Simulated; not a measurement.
# O8Li2K4Co2, a composed functional: a self-consistent calculation at fixed positions

Program: an electronic-structure code (development build), plane waves with its own PAW datasets. The cell is a known structure type with other elements put in, at an estimated volume. It was generated, and needn't be a real material.

## Input

Lengths are in Å, energies in eV and positions fractional. Keys for the starting density, mixing and convergence are left out.

```yaml
crystal:
  lattice:
    - [4.10265471, 3.80228079, 0.0]
    - [4.10265471, -3.80228079, 0.0]
    - [0.02966402, 0.0, -7.39051111]
  atoms:
    - { symbol: O, position: [0.0924, 0.0924, 0.8402] }
    - { symbol: O, position: [0.9076, 0.9076, 0.1598] }
    - { symbol: O, position: [0.2781, 0.2781, 0.5289] }
    - { symbol: O, position: [0.7219, 0.7219, 0.4711] }
    - { symbol: O, position: [0.2066, 0.564, 0.8283] }
    - { symbol: O, position: [0.436, 0.7934, 0.1717] }
    - { symbol: O, position: [0.7934, 0.436, 0.1717] }
    - { symbol: O, position: [0.564, 0.2066, 0.8283] }
    - { symbol: Li, position: [0.1751, 0.8249, 0.0] }
    - { symbol: Li, position: [0.8249, 0.1751, 0.0] }
    - { symbol: K, position: [0.2178, 0.7822, 0.5] }
    - { symbol: K, position: [0.7822, 0.2178, 0.5] }
    - { symbol: Co, position: [0.7146, 0.7146, 0.2443] }
    - { symbol: Co, position: [0.2854, 0.2854, 0.7557] }
    - { symbol: K, position: [0.2966, 0.2966, 0.1782] }
    - { symbol: K, position: [0.7034, 0.7034, 0.8218] }
kpoints:
  mp_grid: { grid: [3, 3, 3], shift: [0.0, 0.0, 0.5] }
magnetization:
  spin_polarized: false
scf:
  occupations: { method: fermi_dirac, width: 0.0823 }
  lower_state_search: "off"
hamiltonian:
  pseudopotentials: { kind: paw }
  xc: { exchange: r2scan, correlation: pbesol }
basis:
  ecutwfc: 500
```

## Result

- Free energy: -21428.4702 eV per cell, -1339.2794 eV per atom (its zero depends on the PAW datasets)
- Energy extrapolated to zero smearing: -21428.4698 eV per cell
- Valence electrons: 124
- k-points at the start of the run: 10
- Spin: not polarised

Electrons near each atom are the smooth valence density's integral over a sphere (radii in Å: O 0.95, Li 1.40, K 1.40, Co 1.39). The spheres may overlap, only waves up to 11 Å⁻¹ are summed, and the values aren't ionic charges.

| Atom | Electrons |
|---|---|
| O 1 | 5.72 |
| O 2 | 5.72 |
| O 3 | 5.70 |
| O 4 | 5.70 |
| O 5 | 5.71 |
| O 6 | 5.71 |
| O 7 | 5.71 |
| O 8 | 5.71 |
| Li 9 | 3.75 |
| Li 10 | 3.75 |
| K 11 | 7.86 |
| K 12 | 7.86 |
| Co 13 | 19.26 |
| Co 14 | 19.26 |
| K 15 | 7.87 |
| K 16 | 7.87 |

Long-wave Fourier components of the smooth valence density, as its integral over the cell times exp(-iG·r), in electrons:

| h k l | d, Å | Re | Im |
|---|---|---|---|
| 0 0 1 | 7.391 | 3.29 | 0.00 |
| 0 1 0 | 5.577 | -5.63 | 0.00 |
| 1 0 0 | 5.577 | -5.63 | 0.00 |
| 0 1 1 | 4.458 | 29.7 | 0.00 |
| 1 0 1 | 4.458 | 29.7 | 0.00 |
| 0 1 -1 | 4.446 | -28.0 | 0.00 |
| 1 0 -1 | 4.446 | -28.0 | 0.00 |
| 1 1 0 | 4.103 | -21.6 | 0.00 |
| 1 -1 0 | 3.802 | 33.3 | 0.00 |
| 0 0 2 | 3.695 | -24.0 | 0.00 |
| 1 1 1 | 3.593 | -16.1 | 0.00 |
| 1 1 -1 | 3.581 | 16.0 | 0.00 |
| 1 -1 1 | 3.381 | 3.66 | 0.00 |
| 1 -1 -1 | 3.381 | 3.66 | 0.00 |

This state isn't known to be the ground state.
